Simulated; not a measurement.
# Mn4P4, a composed functional: a self-consistent calculation at fixed positions

Program: an electronic-structure code (development build), plane waves with its own PAW datasets. The cell is strained, with displaced atoms. It was generated, and needn't be a real material. It carries a charge of +1 e.

## Input

Lengths are in Å, energies in eV and positions fractional. Keys for the starting density, mixing and convergence are left out.

```yaml
crystal:
  lattice:
    - [6.055067, 0.067031, 0.022288]
    - [0.059584, 5.506206, -0.026786]
    - [0.011954, -0.016161, 3.265567]
  atoms:
    - { symbol: Mn, position: [0.197398, 0.961771, 0.277274] }
    - { symbol: Mn, position: [0.793372, 0.98207, 0.783978] }
    - { symbol: Mn, position: [0.750234, 0.489767, 0.725302] }
    - { symbol: Mn, position: [0.317431, 0.514527, 0.217974] }
    - { symbol: P, position: [0.554773, 0.184063, 0.240778] }
    - { symbol: P, position: [0.433397, 0.808453, 0.803108] }
    - { symbol: P, position: [0.086621, 0.308746, 0.698244] }
    - { symbol: P, position: [0.941476, 0.703415, 0.23802] }
kpoints:
  mp_grid: { grid: [3, 3, 6], shift: [0.0, 0.0, 0.0] }
magnetization:
  spin_polarized: false
scf:
  occupations: { method: fermi_dirac }
  lower_state_search: "off"
hamiltonian:
  pseudopotentials: { kind: paw }
  xc:
    exchange: { pbe: { weight: 1.0, kappa: 0.508, mu: 0.218 } }
    correlation: pbesol
total_charge: 1
basis:
  ecutwfc: 420
```

## Result

- Free energy: -18625.6804 eV per cell, -2328.2101 eV per atom (its zero depends on the PAW datasets)
- Energy extrapolated to zero smearing: -18625.4752 eV per cell
- Valence electrons: 79
- k-points at the start of the run: 28
- Spin: not polarised

Electrons near each atom are the smooth valence density's integral over a sphere (radii in Å: Mn 1.40, P 1.39). The spheres may overlap, only waves up to 11 Å⁻¹ are summed, and the values aren't ionic charges.

| Atom | Electrons |
|---|---|
| Mn 1 | 14.99 |
| Mn 2 | 14.73 |
| Mn 3 | 14.71 |
| Mn 4 | 14.83 |
| P 5 | 4.59 |
| P 6 | 4.83 |
| P 7 | 4.61 |
| P 8 | 4.99 |

Long-wave Fourier components of the smooth valence density, as the integral over the cell of the density times exp(-iG·r), in electrons:

| h k l | d, Å | Re | Im |
|---|---|---|---|
| 1 0 0 | 6.054 | 2.26 | 0.55 |
| 0 1 0 | 5.505 | 0.02 | 5.20 |
| 1 1 0 | 4.118 | 11.2 | 0.73 |
| 1 -1 0 | 4.029 | 5.50 | -1.57 |
| 0 0 1 | 3.265 | 1.28 | -0.25 |
| 2 0 0 | 3.027 | -29.9 | 6.77 |
| 1 0 1 | 2.883 | -37.4 | 3.87 |
| 1 0 -1 | 2.865 | 33.7 | -3.02 |
| 0 1 -1 | 2.821 | -2.52 | 1.23 |
| 0 1 1 | 2.796 | 3.21 | 0.91 |
| 0 2 0 | 2.752 | 33.3 | 6.39 |
| 2 1 0 | 2.677 | -2.73 | -10.4 |
| 2 -1 0 | 2.628 | 3.63 | -5.36 |
| 1 1 -1 | 2.562 | -3.62 | 13.9 |

This state isn't known to be the ground state. Spin polarisation was switched off, and a magnetic state may lie much lower.
